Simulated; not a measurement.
# K4O5Cs2Ru2, r2SCAN: a self-consistent calculation at fixed positions

Program: an electronic-structure code (development build), plane waves with its own PAW datasets. The cell is a known structure type with other elements put in, at an estimated volume. It was generated, and needn't be a real material.

## Input

Lengths are in Å, energies in eV and positions fractional. Keys for the starting density, mixing and convergence are left out.

```yaml
crystal:
  lattice:
    - [3.583483, 5.76731, 0.0]
    - [3.583483, -5.76731, 0.0]
    - [0.217724, 0.0, -7.085611]
  atoms:
    - { symbol: K, position: [0.7781, 0.2219, 0.0] }
    - { symbol: K, position: [0.2219, 0.7781, 0.0] }
    - { symbol: O, position: [0.5715, 0.8597, 0.7742] }
    - { symbol: O, position: [0.1403, 0.4285, 0.2258] }
    - { symbol: O, position: [0.4285, 0.1403, 0.2258] }
    - { symbol: O, position: [0.8597, 0.5715, 0.7742] }
    - { symbol: Cs, position: [0.3285, 0.3285, 0.8064] }
    - { symbol: Cs, position: [0.6715, 0.6715, 0.1936] }
    - { symbol: Ru, position: [0.1931, 0.1931, 0.3183] }
    - { symbol: Ru, position: [0.8069, 0.8069, 0.6817] }
    - { symbol: O, position: [0.0, 0.0, 0.5] }
    - { symbol: K, position: [0.2455, 0.7545, 0.5] }
    - { symbol: K, position: [0.7545, 0.2455, 0.5] }
kpoints:
  mp_grid: { grid: [3, 3, 3], shift: [0.5, 0.5, 0.0] }
magnetization:
  spin_polarized: false
scf:
  occupations: { method: methfessel_paxton, width: 0.1186 }
  lower_state_search: "off"
hamiltonian:
  pseudopotentials: { kind: paw }
  xc: r2scan
basis:
  ecutwfc: 500
```

## Result

- Free energy: -32166.0228 eV per cell, -2474.3094 eV per atom (its zero depends on the PAW datasets)
- Energy extrapolated to zero smearing: -32166.0143 eV per cell
- Valence electrons: 116
- k-points at the start of the run: 10
- Spin: not polarised

Electrons near each atom are the smooth valence density's integral over a sphere (radii in Å: K 1.40, O 0.95, Cs 1.40, Ru 1.40). The spheres may overlap, only waves up to 11 Å⁻¹ are summed, and the values aren't ionic charges.

| Atom | Electrons |
|---|---|
| K 1 | 7.88 |
| K 2 | 7.88 |
| O 3 | 5.64 |
| O 4 | 5.64 |
| O 5 | 5.64 |
| O 6 | 5.64 |
| Cs 7 | 6.70 |
| Cs 8 | 6.70 |
| Ru 9 | 15.70 |
| Ru 10 | 15.70 |
| O 11 | 5.78 |
| K 12 | 7.86 |
| K 13 | 7.86 |

Long-wave Fourier components of the smooth valence density, as its integral over the cell times exp(-iG·r), in electrons:

| h k l | d, Å | Re | Im |
|---|---|---|---|
| 0 0 1 | 7.086 | -9.29 | 0.00 |
| 0 1 0 | 6.085 | 9.24 | 0.00 |
| 1 0 0 | 6.085 | 9.24 | 0.00 |
| 1 -1 0 | 5.767 | 12.1 | 0.00 |
| 0 1 1 | 4.677 | -35.0 | 0.00 |
| 1 0 1 | 4.677 | -35.0 | 0.00 |
| 0 1 -1 | 4.558 | 16.7 | 0.00 |
| 1 0 -1 | 4.558 | 16.7 | 0.00 |
| 1 -1 1 | 4.473 | -12.3 | 0.00 |
| 1 -1 -1 | 4.473 | -12.3 | 0.00 |
| 1 1 0 | 3.582 | -11.0 | 0.00 |
| 0 0 2 | 3.543 | -11.2 | 0.00 |
| 1 -2 0 | 3.388 | 6.13 | 0.00 |
| 2 -1 0 | 3.388 | 6.13 | 0.00 |

This state isn't known to be the ground state.
